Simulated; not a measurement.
# Mn3ZnN, a composed functional: a self-consistent calculation at fixed positions

Program: an electronic-structure code (development build), plane waves with its own PAW datasets. The cell is strained, with displaced atoms. It was generated, and needn't be a real material.

## Input

Lengths are in Å, energies in eV and positions fractional. Keys for the starting density, mixing and convergence are left out.

```yaml
crystal:
  lattice:
    - [4.053581, 0.074976, 0.071672]
    - [0.074976, 3.968979, 0.034135]
    - [0.071672, 0.034135, 4.0092]
  atoms:
    - { symbol: Mn, position: [0.992883, 0.515777, 0.422754], spin: 4.5 }
    - { symbol: Mn, position: [0.485557, 0.992957, 0.520575], spin: 4.5 }
    - { symbol: Mn, position: [0.503945, 0.483047, 0.984054], spin: 4.5 }
    - { symbol: Zn, position: [0.047187, 0.994297, 0.005485] }
    - { symbol: "N", position: [0.449584, 0.49122, 0.479328] }
kpoints:
  mp_grid: { grid: [3, 3, 3], shift: [0, 0, 0] }
magnetization:
  spin_polarized: true
scf:
  occupations: { method: fermi_dirac, width: 0.0309 }
hamiltonian:
  pseudopotentials: { kind: paw }
  xc:
    exchange: pbe
    correlation: pbe
    exx: { coeff: 0.154, omega: 0.325 }
basis:
  ecutwfc: 420
```

## Result

The hybrid ran on the mesh above. Its free energy and density were then corrected to a 5×5×5 mesh, by adding the change that a PBE run showed between the two meshes.

- Free energy: -15398.0007 eV per cell, -3079.6001 eV per atom (its zero depends on the PAW datasets)
- Valence electrons: 62
- k-points at the start of the run: 14
- Spin: collinear
- Total spin moment of the cell: about 3.5 μB

Electrons near each atom are the smooth valence density's integral over a sphere (radii in Å: Mn 1.40, Zn 1.40, N 1.02). The spheres may overlap, only waves up to 11 Å⁻¹ are summed, and the values aren't ionic charges. The spin moments are the program's own, from other spheres that don't overlap.

| Atom | Electrons | Spin moment, μB |
|---|---|---|
| Mn 1 | 14.70 | 3.18 |
| Mn 2 | 14.64 | 3.30 |
| Mn 3 | 14.61 | -3.27 |
| Zn 4 | 11.40 | -0.02 |
| N 5 | 5.11 | -0.04 |

Long-wave Fourier components of the smooth valence density, as its integral over the cell times exp(-iG·r), in electrons:

| h k l | d, Å | Re | Im |
|---|---|---|---|
| 1 0 0 | 4.050 | -6.45 | -4.37 |
| 0 0 1 | 4.007 | -4.79 | -3.71 |
| 0 1 0 | 3.966 | -6.09 | 0.57 |
| 1 0 1 | 2.900 | 2.08 | -7.55 |
| 1 1 0 | 2.888 | 0.97 | -0.89 |
| 0 1 1 | 2.842 | 0.86 | 3.20 |
| 1 0 -1 | 2.800 | 1.83 | 6.17 |
| 0 1 -1 | 2.796 | -0.15 | -6.91 |
| 1 -1 0 | 2.783 | 0.83 | -4.97 |
| 1 1 1 | 2.385 | 30.0 | 1.86 |
| 1 1 -1 | 2.303 | 28.5 | -4.54 |
| 1 -1 1 | 2.299 | 28.1 | 0.50 |
| 1 -1 -1 | 2.272 | 28.7 | -5.69 |
| 2 0 0 | 2.025 | 29.8 | -0.66 |

This state isn't known to be the ground state.
